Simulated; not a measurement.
# HSi2Ca, PBE: a self-consistent calculation at fixed positions

Program: an electronic-structure code (development build), plane waves with its own PAW datasets. The cell is a known structure type with other elements put in, then strained and with its atoms displaced. It was generated, and needn't be a real material.

## Input

Lengths are in Å, energies in eV and positions fractional. Keys for the starting density, mixing and convergence are left out.

```yaml
crystal:
  lattice:
    - [3.962928, 0.063431, 0.065697]
    - [-1.926531, 3.454431, -0.000241]
    - [0.076483, 0.043833, 4.692358]
  atoms:
    - { symbol: H, position: [0.678718, 0.321929, 0.954641] }
    - { symbol: Si, position: [0.345229, 0.71889, 0.443955] }
    - { symbol: Si, position: [0.613984, 0.306952, 0.559702] }
    - { symbol: Ca, position: [0.968954, 0.993159, 0.995998] }
kpoints:
  mp_grid: { grid: [5, 5, 4], shift: [0.0, 0.0, 0.0] }
magnetization:
  spin_polarized: false
scf:
  occupations: { method: fermi_dirac }
  lower_state_search: "off"
hamiltonian:
  pseudopotentials: { kind: paw }
  xc: pbe
basis:
  ecutwfc: 420
```

## Result

- Free energy: -3104.6642 eV per cell, -776.1661 eV per atom (its zero depends on the PAW datasets)
- Energy extrapolated to zero smearing: -3104.6473 eV per cell
- Valence electrons: 19
- k-points at the start of the run: 51
- Spin: not polarised

Electrons near each atom are the smooth valence density's integral over a sphere (radii in Å: H 0.66, Si 1.40, Ca 1.40). The spheres may overlap, only waves up to 11 Å⁻¹ are summed, and the values aren't ionic charges.

| Atom | Electrons |
|---|---|
| H 1 | 0.65 |
| Si 2 | 3.56 |
| Si 3 | 3.57 |
| Ca 4 | 8.51 |

Long-wave Fourier components of the smooth valence density, as its integral over the cell times exp(-iG·r), in electrons:

| h k l | d, Å | Re | Im |
|---|---|---|---|
| 0 0 1 | 4.690 | 3.81 | 0.44 |
| 1 0 0 | 3.490 | 3.76 | 1.61 |
| 0 1 0 | 3.484 | 5.18 | -0.29 |
| 1 -1 0 | 3.397 | 4.02 | 0.07 |
| 1 0 1 | 2.852 | 5.47 | 1.81 |
| 0 1 1 | 2.821 | 6.19 | -0.38 |
| 1 -1 1 | 2.777 | 6.22 | 0.59 |
| 0 1 -1 | 2.773 | 4.56 | -0.41 |
| 1 0 -1 | 2.751 | 6.41 | 1.70 |
| 1 -1 -1 | 2.727 | 4.88 | 0.31 |
| 0 0 2 | 2.345 | 5.46 | 0.44 |
| 1 1 0 | 2.032 | 4.10 | 0.85 |
| 1 0 2 | 1.981 | 2.99 | 1.16 |
| 2 -1 0 | 1.980 | 3.74 | 1.08 |

This state isn't known to be the ground state.
